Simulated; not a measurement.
# Ga2Ca2H2Ge2, r2SCAN: a self-consistent calculation at fixed positions

Program: an electronic-structure code (development build), plane waves with its own PAW datasets. The cell is a crystal's, with a point defect. It was generated, and needn't be a real material.

## Input

Lengths are in Å, energies in eV and positions fractional. Keys for the starting density, mixing and convergence are left out.

```yaml
crystal:
  lattice:
    - [2.019604, 3.500162, -4.67239]
    - [-2.02113, 3.501883, 0.000629]
    - [2.021588, 3.502987, 4.675365]
  atoms:
    - { symbol: Ga, position: [0.047963, 0.659342, 0.618655] }
    - { symbol: Ca, position: [0.546595, 0.677398, 0.114715] }
    - { symbol: H, position: [0.366143, 0.668136, 0.292514] }
    - { symbol: H, position: [0.875727, 0.655279, 0.800875] }
    - { symbol: Ge, position: [0.455564, 0.325465, 0.880518] }
    - { symbol: Ge, position: [0.942948, 0.341156, 0.380543] }
    - { symbol: Ca, position: [0.002507, 0.999569, 0.99795] }
    - { symbol: Ga, position: [0.495497, 0.001984, 0.496808] }
kpoints:
  mp_grid: { grid: [3, 5, 3], shift: [0.0, 0.0, 0.0] }
magnetization:
  spin_polarized: false
scf:
  occupations: { method: tetrahedron }
  lower_state_search: "off"
hamiltonian:
  pseudopotentials: { kind: paw }
  xc: r2scan
basis:
  ecutwfc: 500
```

## Result

- Free energy: -19858.8574 eV per cell, -2482.3572 eV per atom (its zero depends on the PAW datasets)
- Valence electrons: 76
- k-points at the start of the run: 23
- Spin: not polarised

Electrons near each atom are the smooth valence density's integral over a sphere (radii in Å: Ga 1.40, Ca 1.40, H 0.66, Ge 1.40). The spheres may overlap, only waves up to 11 Å⁻¹ are summed, and the values aren't ionic charges.

| Atom | Electrons |
|---|---|
| Ga 1 | 12.35 |
| Ca 2 | 9.22 |
| H 3 | 0.73 |
| H 4 | 0.69 |
| Ge 5 | 13.17 |
| Ge 6 | 13.15 |
| Ca 7 | 8.48 |
| Ga 8 | 11.66 |

Long-wave Fourier components of the smooth valence density, as the integral over the cell of the density times exp(-iG·r), in electrons:

| h k l | d, Å | Re | Im |
|---|---|---|---|
| 0 0 1 | 5.605 | -5.65 | 2.17 |
| 1 0 0 | 5.602 | -0.58 | -0.60 |
| 1 0 -1 | 4.674 | -18.3 | 1.12 |
| 0 1 1 | 3.711 | -2.42 | -3.26 |
| 1 1 0 | 3.711 | -5.26 | 2.95 |
| 1 1 1 | 3.502 | -3.63 | 2.84 |
| 0 1 0 | 3.501 | -3.49 | -3.02 |
| 1 0 1 | 3.500 | -3.18 | -2.67 |
| 1 0 -2 | 2.847 | -1.65 | 3.57 |
| 2 0 -1 | 2.846 | -7.05 | -2.65 |
| 0 1 2 | 2.803 | 40.7 | -3.22 |
| 0 0 2 | 2.803 | 15.4 | 5.77 |
| 1 1 -1 | 2.802 | 40.5 | 4.07 |
| 1 -1 -1 | 2.802 | 15.7 | -5.24 |

This state isn't known to be the ground state.
